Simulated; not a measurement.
# Na2Fe2F6, r2SCAN +U: a self-consistent calculation at fixed positions

Program: an electronic-structure code (development build), plane waves with its own PAW datasets. The cell is strained, with displaced atoms. It was generated, and needn't be a real material.

## Input

Lengths are in Å, energies in eV and positions fractional. Keys for the starting density, mixing and convergence are left out.

```yaml
crystal:
  lattice:
    - [3.092438, -0.014289, -0.045003]
    - [1.569463, -5.001763, 0.015081]
    - [0.106977, 0.054917, -7.564514]
  atoms:
    - { symbol: Na, position: [0.768431, 0.465793, 0.741589] }
    - { symbol: Na, position: [0.22675, 0.448149, 0.255482] }
    - { symbol: Fe, position: [0.89092, 0.042479, 0.027295], spin: 4.0 }
    - { symbol: Fe, position: [0.096273, 0.934432, 0.469258], spin: 4.0 }
    - { symbol: F, position: [0.138432, 0.811748, 0.790244] }
    - { symbol: F, position: [0.93444, 0.197675, 0.258893] }
    - { symbol: F, position: [0.63782, 0.745897, 0.069866] }
    - { symbol: F, position: [0.439426, 0.290059, 0.544247] }
    - { symbol: F, position: [0.352963, 0.245542, 0.901475] }
    - { symbol: F, position: [0.554387, 0.68565, 0.445525] }
kpoints:
  mp_grid: { grid: [6, 4, 3], shift: [0.0, 0.5, 0.0] }
magnetization:
  spin_polarized: true
scf:
  occupations: { method: fermi_dirac }
  lower_state_search: full
hamiltonian:
  pseudopotentials: { kind: paw }
  xc: r2scan
  hubbard:
    projectors: all-electron-ortho-atomic
    sites: [{ species: Fe, l: d, u_eff: 1.14 }]
    double_counting: amf
basis:
  ecutwfc: 500
```

## Result

- Free energy: -16813.3484 eV per cell, -1681.3348 eV per atom (its zero depends on the PAW datasets)
- Energy extrapolated to zero smearing: -16813.3419 eV per cell
- Valence electrons: 92
- k-points at the start of the run: 36
- Spin: collinear
- Total spin moment of the cell: about 0.0 μB

Electrons near each atom are the smooth valence density's integral over a sphere (radii in Å: Na 1.40, Fe 1.40, F 0.96). The spheres may overlap, only waves up to 11 Å⁻¹ are summed, and the values aren't ionic charges. The spin moments are the program's own, from other spheres that don't overlap.

| Atom | Electrons | Spin moment, μB |
|---|---|---|
| Na 1 | 8.47 | 0.00 |
| Na 2 | 8.94 | 0.00 |
| Fe 3 | 15.50 | -3.36 |
| Fe 4 | 16.08 | 2.90 |
| F 5 | 6.71 | -0.01 |
| F 6 | 6.84 | -0.01 |
| F 7 | 6.73 | -0.07 |
| F 8 | 6.72 | 0.04 |
| F 9 | 6.76 | -0.07 |
| F 10 | 6.91 | 0.14 |

Long-wave Fourier components of the smooth valence density, as its integral over the cell times exp(-iG·r), in electrons:

| h k l | d, Å | Re | Im |
|---|---|---|---|
| 0 0 1 | 7.561 | -0.50 | -4.77 |
| 0 1 0 | 4.994 | 11.2 | -2.73 |
| 0 1 -1 | 4.196 | 7.65 | -1.62 |
| 0 1 1 | 4.139 | 3.56 | -9.16 |
| 0 0 2 | 3.781 | 13.2 | 5.55 |
| 0 1 -2 | 3.036 | 27.4 | 5.41 |
| 0 1 2 | 2.993 | 25.0 | 7.90 |
| 1 1 0 | 2.961 | 18.8 | -1.11 |
| 1 0 0 | 2.945 | 11.0 | -1.75 |
| 1 1 1 | 2.779 | -5.71 | 6.40 |
| 1 0 1 | 2.774 | 2.25 | 7.05 |
| 1 1 -1 | 2.736 | -6.84 | 6.25 |
| 1 0 -1 | 2.715 | 5.15 | 16.8 |
| 0 0 3 | 2.521 | -6.59 | -9.93 |

This state isn't known to be the ground state.
